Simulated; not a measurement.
# In3Er, r2SCAN: a self-consistent calculation at fixed positions

Program: an electronic-structure code (development build), plane waves with its own PAW datasets. The cell is a known structure type with other elements put in, at an estimated volume. It was generated, and needn't be a real material.

## Input

Lengths are in Å, energies in eV and positions fractional. Keys for the starting density, mixing and convergence are left out.

```yaml
crystal:
  lattice:
    - [4.57178, 0.0, 0.0]
    - [0.0, 4.57178, 0.0]
    - [0.0, 0.0, 4.57178]
  atoms:
    - { symbol: In, position: [0.0, 0.5, 0.5] }
    - { symbol: In, position: [0.5, 0.0, 0.5] }
    - { symbol: In, position: [0.5, 0.5, 0.0] }
    - { symbol: Er, position: [0.0, 0.0, 0.0] }
kpoints:
  mp_grid: { grid: [4, 4, 4], shift: [0.0, 0.0, 0.0] }
magnetization:
  spin_polarized: false
scf:
  occupations: { method: tetrahedron }
hamiltonian:
  pseudopotentials: { kind: paw }
  xc: r2scan
basis:
  ecutwfc: 500
```

## Result

- Free energy: -28933.9804 eV per cell, -7233.4951 eV per atom (its zero depends on the PAW datasets)
- Valence electrons: 61
- k-points at the start of the run: 36 (the crystal's symmetry wasn't imposed)
- Spin: not polarised

Electrons near each atom are the smooth valence density's integral over a sphere (radii in Å: In 1.40, Er 1.40). The spheres may overlap, only waves up to 11 Å⁻¹ are summed, and the values aren't ionic charges.

| Atom | Electrons |
|---|---|
| In 1 | 11.50 |
| In 2 | 11.50 |
| In 3 | 11.50 |
| Er 4 | 20.01 |

Long-wave Fourier components of the smooth valence density, as its integral over the cell times exp(-iG·r), in electrons:

| h k l | d, Å | Re | Im |
|---|---|---|---|
| 0 0 1 | 4.572 | 7.91 | 0.00 |
| 0 1 0 | 4.572 | 7.91 | 0.00 |
| 1 0 0 | 4.572 | 7.91 | 0.00 |
| 0 1 1 | 3.233 | 7.08 | 0.00 |
| 0 1 -1 | 3.233 | 7.08 | 0.00 |
| 1 0 1 | 3.233 | 7.08 | 0.00 |
| 1 0 -1 | 3.233 | 7.08 | 0.00 |
| 1 1 0 | 3.233 | 7.08 | 0.00 |
| 1 -1 0 | 3.233 | 7.08 | 0.00 |
| 1 1 1 | 2.639 | 33.2 | 0.00 |
| 1 1 -1 | 2.639 | 33.2 | 0.00 |
| 1 -1 1 | 2.639 | 33.2 | 0.00 |
| 1 -1 -1 | 2.639 | 33.2 | 0.00 |
| 0 0 2 | 2.286 | 28.8 | 0.00 |

This state isn't known to be the ground state.
